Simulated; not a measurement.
# YbAuGa3, a composed functional: a self-consistent calculation at fixed positions

Program: an electronic-structure code (development build), plane waves with its own PAW datasets. The cell is a known structure type with other elements put in, at an estimated volume. It was generated, and needn't be a real material.

## Input

Lengths are in Å, energies in eV and positions fractional. Keys for the starting density, mixing and convergence are left out.

```yaml
crystal:
  lattice:
    - [0.0, 4.230736, 0.0]
    - [4.230736, 0.0, 0.0]
    - [2.115368, 2.115368, -5.309555]
  atoms:
    - { symbol: Yb, position: [0.1352, 0.1352, 0.7296] }
    - { symbol: Au, position: [0.52181, 0.52181, 0.95638] }
    - { symbol: Ga, position: [0.884, 0.384, 0.232] }
    - { symbol: Ga, position: [0.384, 0.884, 0.232] }
    - { symbol: Ga, position: [0.75099, 0.75099, 0.49802] }
kpoints:
  mp_grid: { grid: [5, 5, 4], shift: [0.0, 0.0, 0.5] }
magnetization:
  spin_polarized: false
scf:
  occupations: { method: fermi_dirac }
  lower_state_search: "off"
hamiltonian:
  pseudopotentials: { kind: paw }
  xc:
    exchange: { pbe: { weight: 1.0, kappa: 0.898, mu: 0.1357 } }
    correlation: lda
basis:
  ecutwfc: 420
```

## Result

- Free energy: -38206.1934 eV per cell, -7641.2387 eV per atom (its zero depends on the PAW datasets)
- Energy extrapolated to zero smearing: -38206.1246 eV per cell
- Valence electrons: 82
- k-points at the start of the run: 30
- Spin: not polarised

Electrons near each atom are the smooth valence density's integral over a sphere (radii in Å: Yb 1.40, Au 1.40, Ga 1.40). The spheres may overlap, only waves up to 11 Å⁻¹ are summed, and the values aren't ionic charges.

| Atom | Electrons |
|---|---|
| Yb 1 | 22.00 |
| Au 2 | 18.21 |
| Ga 3 | 12.24 |
| Ga 4 | 12.24 |
| Ga 5 | 12.44 |

Long-wave Fourier components of the smooth valence density, as its integral over the cell times exp(-iG·r), in electrons:

| h k l | d, Å | Re | Im |
|---|---|---|---|
| 0 0 1 | 5.310 | 4.06 | 2.27 |
| 0 1 0 | 3.930 | -1.62 | -1.78 |
| 0 1 1 | 3.930 | -1.62 | 1.78 |
| 1 0 0 | 3.930 | -1.62 | -1.78 |
| 1 0 1 | 3.930 | -1.62 | 1.78 |
| 1 1 1 | 2.992 | 18.9 | 0.00 |
| 1 -1 0 | 2.992 | 18.9 | 0.00 |
| 0 1 2 | 2.715 | -22.7 | 13.0 |
| 0 1 -1 | 2.715 | -22.7 | -13.0 |
| 1 0 2 | 2.715 | -22.7 | 13.0 |
| 1 0 -1 | 2.715 | -22.7 | -13.0 |
| 0 0 2 | 2.655 | -13.9 | -1.93 |
| 1 1 0 | 2.606 | -2.40 | -34.2 |
| 1 1 2 | 2.606 | -2.41 | 34.2 |

This state isn't known to be the ground state.
